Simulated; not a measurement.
# Ta4Te8, RPBE with spin-orbit coupling: a self-consistent calculation at fixed positions

Program: an electronic-structure code (development build), plane waves with its own PAW datasets. The cell is a known structure type with other elements put in, at an estimated volume. It was generated, and needn't be a real material.

## Input

Lengths are in Å, energies in eV and positions fractional. Keys for the starting density, mixing and convergence are left out.

```yaml
crystal:
  lattice:
    - [3.753444, 0.0, 0.0]
    - [-1.876722, 3.25058, 0.0]
    - [0.0, 0.0, 27.315523]
  atoms:
    - { symbol: Ta, position: [0.0, 0.0, 0.25] }
    - { symbol: Ta, position: [0.0, 0.0, 0.75] }
    - { symbol: Ta, position: [0.0, 0.0, 0.0] }
    - { symbol: Ta, position: [0.0, 0.0, 0.5] }
    - { symbol: Te, position: [0.6667, 0.3333, 0.184] }
    - { symbol: Te, position: [0.3334, 0.6667, 0.684] }
    - { symbol: Te, position: [0.6667, 0.3333, 0.316] }
    - { symbol: Te, position: [0.3333, 0.6666, 0.816] }
    - { symbol: Te, position: [0.3333, 0.6667, 0.065] }
    - { symbol: Te, position: [0.6666, 0.3333, 0.565] }
    - { symbol: Te, position: [0.3333, 0.6667, 0.435] }
    - { symbol: Te, position: [0.6667, 0.3334, 0.935] }
kpoints:
  mp_grid: { grid: [6, 6, 1], shift: [0.0, 0.0, 0.0] }
magnetization:
  noncollinear: true
  spin_orbit: true
scf:
  occupations: { method: fermi_dirac }
hamiltonian:
  pseudopotentials: { kind: paw_fr }
  xc: rpbe
basis:
  ecutwfc: 420
```

## Result

- Free energy: -95805.4821 eV per cell, -7983.7902 eV per atom (its zero depends on the PAW datasets)
- Energy extrapolated to zero smearing: -95805.3598 eV per cell
- Valence electrons: 180
- k-points at the start of the run: 13
- Spin: spinor wavefunctions, with every site's spin moment under 0.01 μB

Electrons near each atom are the smooth valence density's integral over a sphere (radii in Å: Ta 1.40, Te 1.40). The spheres may overlap, only waves up to 11 Å⁻¹ are summed, and the values aren't ionic charges.

| Atom | Electrons |
|---|---|
| Ta 1 | 11.06 |
| Ta 2 | 11.06 |
| Ta 3 | 11.08 |
| Ta 4 | 11.08 |
| Te 5 | 14.21 |
| Te 6 | 14.21 |
| Te 7 | 14.21 |
| Te 8 | 14.21 |
| Te 9 | 14.20 |
| Te 10 | 14.20 |
| Te 11 | 14.20 |
| Te 12 | 14.20 |

Long-wave Fourier components of the smooth valence density, as the integral over the cell of the density times exp(-iG·r), in electrons:

| h k l | d, Å | Re | Im |
|---|---|---|---|
| 0 0 2 | 13.658 | 0.52 | 0.00 |
| 0 0 4 | 6.829 | 36.1 | 0.00 |
| 0 0 6 | 4.553 | 1.22 | 0.00 |
| 0 0 8 | 3.414 | -52.7 | 0.00 |
| 0 1 0 | 3.251 | -11.6 | 0.00 |
| 1 0 0 | 3.251 | -11.6 | 0.00 |
| 1 -1 0 | 3.251 | -11.6 | 0.00 |
| 0 1 1 | 3.228 | -18.0 | -0.01 |
| 0 1 -1 | 3.228 | 18.0 | 0.01 |
| 1 0 1 | 3.228 | 18.0 | -0.01 |
| 1 0 -1 | 3.228 | -18.0 | 0.01 |
| 1 -1 1 | 3.228 | -18.0 | 0.01 |
| 1 -1 -1 | 3.228 | 18.0 | -0.01 |
| 0 1 2 | 3.162 | -0.15 | 0.00 |

This state isn't known to be the ground state.
